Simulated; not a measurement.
# Li4F4P2Zn2K2, PBE: a self-consistent calculation at fixed positions

Program: an electronic-structure code (development build), plane waves with its own PAW datasets. The cell is a stack of two films. It was generated, and needn't be a real material.

## Input

Lengths are in Å, energies in eV and positions fractional. Keys for the starting density, mixing and convergence are left out.

```yaml
crystal:
  lattice:
    - [3.602566, 0.030559, -0.0113]
    - [1.774817, -2.917685, 0.024433]
    - [-0.067772, -0.208336, 21.368736]
  atoms:
    - { symbol: Li, position: [0.596398, 0.55499, 0.0152] }
    - { symbol: Li, position: [0.975582, 0.899875, 0.097343] }
    - { symbol: Li, position: [0.249324, 0.192993, 0.166566] }
    - { symbol: Li, position: [0.552034, 0.621567, 0.244565] }
    - { symbol: F, position: [0.249718, 0.215044, 0.063363] }
    - { symbol: F, position: [0.614674, 0.544016, 0.138273] }
    - { symbol: F, position: [0.959902, 0.868142, 0.20747] }
    - { symbol: F, position: [0.208516, 0.240487, 0.283786] }
    - { symbol: P, position: [0.069224, 0.728338, 0.565133] }
    - { symbol: P, position: [0.424896, 0.012321, 0.903675] }
    - { symbol: Zn, position: [0.076752, 0.735713, 0.899427] }
    - { symbol: Zn, position: [0.441046, 0.019033, 0.564968] }
    - { symbol: K, position: [0.721331, 0.378656, 0.396848] }
    - { symbol: K, position: [0.725307, 0.377532, 0.73911] }
kpoints:
  mp_grid: { grid: [6, 6, 1], shift: [0.0, 0.5, 0.0] }
magnetization:
  spin_polarized: false
scf:
  occupations: { method: fermi_dirac }
  lower_state_search: "off"
hamiltonian:
  pseudopotentials: { kind: paw }
  xc: pbe
basis:
  ecutwfc: 420
```

## Result

- Free energy: -15283.3591 eV per cell, -1091.6685 eV per atom (its zero depends on the PAW datasets)
- Energy extrapolated to zero smearing: -15283.3342 eV per cell
- Valence electrons: 92
- k-points at the start of the run: 18
- Spin: not polarised

Electrons near each atom are the smooth valence density's integral over a sphere (radii in Å: Li 1.40, F 0.96, P 1.39, Zn 1.40, K 1.40). The spheres may overlap, only waves up to 11 Å⁻¹ are summed, and the values aren't ionic charges.

| Atom | Electrons |
|---|---|
| Li 1 | 2.55 |
| Li 2 | 3.13 |
| Li 3 | 3.20 |
| Li 4 | 3.03 |
| F 5 | 6.71 |
| F 6 | 6.74 |
| F 7 | 6.73 |
| F 8 | 6.67 |
| P 9 | 5.37 |
| P 10 | 5.44 |
| Zn 11 | 12.44 |
| Zn 12 | 12.39 |
| K 13 | 7.82 |
| K 14 | 7.84 |

Long-wave Fourier components of the smooth valence density, as its integral over the cell times exp(-iG·r), in electrons:

| h k l | d, Å | Re | Im |
|---|---|---|---|
| 0 0 1 | 21.365 | 8.79 | -9.11 |
| 0 0 2 | 10.683 | 1.09 | -7.76 |
| 0 0 3 | 7.122 | -10.7 | 14.4 |
| 0 0 4 | 5.341 | -8.80 | -3.69 |
| 0 0 5 | 4.273 | -6.03 | 12.5 |
| 0 0 6 | 3.561 | -30.9 | -19.6 |
| 1 0 0 | 3.093 | -0.82 | -4.54 |
| 1 0 -1 | 3.068 | 11.1 | -3.77 |
| 1 0 1 | 3.055 | 7.71 | -7.47 |
| 0 0 7 | 3.052 | 11.5 | -7.68 |
| 1 1 0 | 3.046 | -1.56 | -4.55 |
| 1 1 1 | 3.018 | -0.79 | 6.84 |
| 1 1 -1 | 3.013 | 10.1 | 3.53 |
| 1 0 -2 | 2.984 | -5.55 | -16.8 |

This state isn't known to be the ground state.
